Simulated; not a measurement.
# ScSe, r2SCAN: a self-consistent calculation at fixed positions

Program: an electronic-structure code (development build), plane waves with its own PAW datasets. The cell is a known structure type with other elements put in, then strained and with its atoms displaced. It was generated, and needn't be a real material.

## Input

Lengths are in Å, energies in eV and positions fractional. Keys for the starting density, mixing and convergence are left out.

```yaml
crystal:
  lattice:
    - [0.012362, 2.737763, 2.753013]
    - [2.83355, -0.002207, 2.767582]
    - [2.868947, 2.787729, -0.037604]
  atoms:
    - { symbol: Sc, position: [0.943192, 0.060186, 0.023246] }
    - { symbol: Se, position: [0.545057, 0.436398, 0.474808] }
kpoints:
  mp_grid: { grid: [6, 6, 6], shift: [0.5, 0.0, 0.0] }
magnetization:
  spin_polarized: false
scf:
  occupations: { method: fermi_dirac, width: 0.0246 }
  lower_state_search: "off"
hamiltonian:
  pseudopotentials: { kind: paw }
  xc: r2scan
basis:
  ecutwfc: 500
```

## Result

- Free energy: -7621.6641 eV per cell, -3810.8321 eV per atom (its zero depends on the PAW datasets)
- Energy extrapolated to zero smearing: -7621.6625 eV per cell
- Valence electrons: 27
- k-points at the start of the run: 108
- Spin: not polarised

Electrons near each atom are the smooth valence density's integral over a sphere (radii in Å: Sc 1.40, Se 1.40). The spheres may overlap, only waves up to 11 Å⁻¹ are summed, and the values aren't ionic charges.

| Atom | Electrons |
|---|---|
| Sc 1 | 9.62 |
| Se 2 | 15.29 |

Long-wave Fourier components of the smooth valence density, as the integral over the cell of the density times exp(-iG·r), in electrons:

| h k l | d, Å | Re | Im |
|---|---|---|---|
| 0 0 1 | 3.275 | -4.74 | -2.84 |
| 0 1 0 | 3.221 | -4.32 | -7.00 |
| 1 1 1 | 3.216 | -4.43 | -4.26 |
| 1 0 0 | 3.197 | -4.72 | 5.57 |
| 0 1 1 | 2.845 | 14.1 | 2.53 |
| 1 1 0 | 2.779 | 16.2 | 1.07 |
| 1 0 1 | 2.763 | 16.0 | -0.04 |
| 1 1 2 | 1.999 | 10.9 | 2.01 |
| 1 0 -1 | 1.996 | 10.5 | -1.36 |
| 1 2 1 | 1.980 | 9.44 | 2.71 |
| 0 1 -1 | 1.978 | 11.4 | 0.91 |
| 1 -1 0 | 1.966 | 8.88 | -2.14 |
| 2 1 1 | 1.941 | 11.4 | 0.68 |
| 0 1 2 | 1.722 | -2.36 | -6.25 |

This state isn't known to be the ground state.
